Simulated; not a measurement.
# F6Ti2, PBEsol: a self-consistent calculation at fixed positions

Program: an electronic-structure code (development build), plane waves with its own PAW datasets. The cell is strained, with displaced atoms. It was generated, and needn't be a real material.

## Input

Lengths are in Å, energies in eV and positions fractional. Keys for the starting density, mixing and convergence are left out.

```yaml
crystal:
  lattice:
    - [5.414293, 0.003783, -0.020196]
    - [-2.70387, 4.680902, -0.036378]
    - [-2.722955, 1.514125, 4.603852]
  atoms:
    - { symbol: F, position: [0.79776, 0.732756, 0.753529] }
    - { symbol: F, position: [0.238215, 0.295336, 0.75585] }
    - { symbol: F, position: [0.683107, 0.190419, 0.75033] }
    - { symbol: F, position: [0.196891, 0.241467, 0.273511] }
    - { symbol: F, position: [0.761219, 0.671573, 0.257278] }
    - { symbol: F, position: [0.323317, 0.81537, 0.258183] }
    - { symbol: Ti, position: [0.994805, 0.980164, 0.015815] }
    - { symbol: Ti, position: [0.531931, 0.513231, 0.517859] }
kpoints:
  mp_grid: { grid: [4, 4, 4], shift: [0.0, 0.0, 0.0] }
magnetization:
  spin_polarized: false
scf:
  occupations: { method: fermi_dirac, width: 0.0533 }
  lower_state_search: "off"
hamiltonian:
  pseudopotentials: { kind: paw }
  xc: pbesol
basis:
  ecutwfc: 420
```

## Result

- Free energy: -9759.6565 eV per cell, -1219.9571 eV per atom (its zero depends on the PAW datasets)
- Energy extrapolated to zero smearing: -9759.6174 eV per cell
- Valence electrons: 66
- k-points at the start of the run: 36
- Spin: not polarised

Electrons near each atom are the smooth valence density's integral over a sphere (radii in Å: F 0.96, Ti 1.40). The spheres may overlap, only waves up to 11 Å⁻¹ are summed, and the values aren't ionic charges.

| Atom | Electrons |
|---|---|
| F 1 | 6.79 |
| F 2 | 6.70 |
| F 3 | 6.73 |
| F 4 | 6.71 |
| F 5 | 6.74 |
| F 6 | 6.72 |
| Ti 7 | 11.50 |
| Ti 8 | 11.89 |

Long-wave Fourier components of the smooth valence density, as the integral over the cell of the density times exp(-iG·r), in electrons:

| h k l | d, Å | Re | Im |
|---|---|---|---|
| 0 0 1 | 4.609 | -1.16 | 0.17 |
| 0 1 0 | 4.461 | -0.30 | 1.14 |
| 1 -1 -1 | 4.432 | 0.28 | -0.33 |
| 1 0 0 | 4.419 | -0.36 | 2.15 |
| 1 0 -1 | 3.910 | 27.0 | 1.08 |
| 1 -1 0 | 3.884 | 26.8 | -3.57 |
| 0 1 1 | 3.842 | 26.8 | -1.17 |
| 0 1 -1 | 2.807 | 4.38 | 1.98 |
| 1 -1 -2 | 2.777 | 5.22 | 1.19 |
| 1 0 1 | 2.761 | 4.13 | -1.85 |
| 2 -1 -1 | 2.707 | 2.77 | -0.33 |
| 1 1 0 | 2.706 | 0.30 | -3.11 |
| 1 -2 -1 | 2.703 | 1.04 | -1.24 |
| 1 0 -2 | 2.399 | -1.15 | 0.55 |

This state isn't known to be the ground state.
